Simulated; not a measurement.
# S2Ge2O8Li2, PBE: a self-consistent calculation at fixed positions

Program: an electronic-structure code (development build), plane waves with its own PAW datasets. The cell is a crystal's, with a point defect. It was generated, and needn't be a real material.

## Input

Lengths are in Å, energies in eV and positions fractional. Keys for the starting density, mixing and convergence are left out.

```yaml
crystal:
  lattice:
    - [-3.434206, 6.674847, -3.656951]
    - [0.063573, 3.356592, 3.633567]
    - [3.315749, 3.325501, 0.08757]
  atoms:
    - { symbol: S, position: [0.129042, 0.623254, 0.113976] }
    - { symbol: S, position: [0.630839, 0.100119, 0.638502] }
    - { symbol: Ge, position: [0.373561, 0.890798, 0.346756] }
    - { symbol: Ge, position: [0.865763, 0.378078, 0.861495] }
    - { symbol: O, position: [0.315214, 0.606817, 0.778116] }
    - { symbol: O, position: [0.804626, 0.073205, 0.297756] }
    - { symbol: O, position: [0.048177, 0.348527, 0.580351] }
    - { symbol: O, position: [0.556201, 0.829575, 0.063482] }
    - { symbol: O, position: [0.428286, 0.170557, 0.462505] }
    - { symbol: Li, position: [0.921311, 0.691988, 0.923903] }
    - { symbol: O, position: [0.180678, 0.950174, 0.183725] }
    - { symbol: O, position: [0.69226, 0.452558, 0.686291] }
    - { symbol: O, position: [0.997515, 0.990304, 0.004904] }
    - { symbol: Li, position: [0.502937, 0.493436, 0.517843] }
kpoints:
  mp_grid: { grid: [3, 4, 5], shift: [0.5, 0.0, 0.0] }
magnetization:
  spin_polarized: false
scf:
  occupations: { method: fermi_dirac }
  lower_state_search: "off"
hamiltonian:
  pseudopotentials: { kind: paw }
  xc: pbe
basis:
  ecutwfc: 420
```

## Result

- Free energy: -15323.5819 eV per cell, -1094.5416 eV per atom (its zero depends on the PAW datasets)
- Energy extrapolated to zero smearing: -15323.5106 eV per cell
- Valence electrons: 94
- k-points at the start of the run: 31
- Spin: not polarised

Electrons near each atom are the smooth valence density's integral over a sphere (radii in Å: S 1.32, Ge 1.40, O 0.95, Li 1.40). The spheres may overlap, only waves up to 11 Å⁻¹ are summed, and the values aren't ionic charges.

| Atom | Electrons |
|---|---|
| S 1 | 5.61 |
| S 2 | 5.68 |
| Ge 3 | 14.25 |
| Ge 4 | 14.75 |
| O 5 | 5.69 |
| O 6 | 5.62 |
| O 7 | 5.65 |
| O 8 | 5.72 |
| O 9 | 5.59 |
| Li 10 | 3.90 |
| O 11 | 5.57 |
| O 12 | 5.68 |
| O 13 | 5.72 |
| Li 14 | 5.13 |

Long-wave Fourier components of the smooth valence density, as its integral over the cell times exp(-iG·r), in electrons:

| h k l | d, Å | Re | Im |
|---|---|---|---|
| 1 0 0 | 8.008 | -0.11 | -0.05 |
| 0 1 0 | 4.255 | 5.32 | -1.29 |
| 1 1 1 | 4.068 | 7.13 | -1.53 |
| 0 1 1 | 4.005 | 11.0 | -19.0 |
| 2 0 0 | 4.004 | 3.24 | 14.1 |
| 0 0 1 | 3.986 | 0.69 | 0.51 |
| 1 1 0 | 3.918 | 7.26 | -18.2 |
| 1 0 1 | 3.872 | 2.66 | 13.0 |
| 1 -1 0 | 3.615 | -23.1 | 0.76 |
| 2 1 1 | 3.339 | 34.6 | 1.98 |
| 1 0 -1 | 3.327 | 29.3 | -0.59 |
| 1 -1 -1 | 3.237 | 3.65 | 3.12 |
| 2 0 1 | 3.136 | 0.98 | -3.07 |
| 2 1 0 | 3.068 | 5.46 | 0.43 |

This state isn't known to be the ground state.
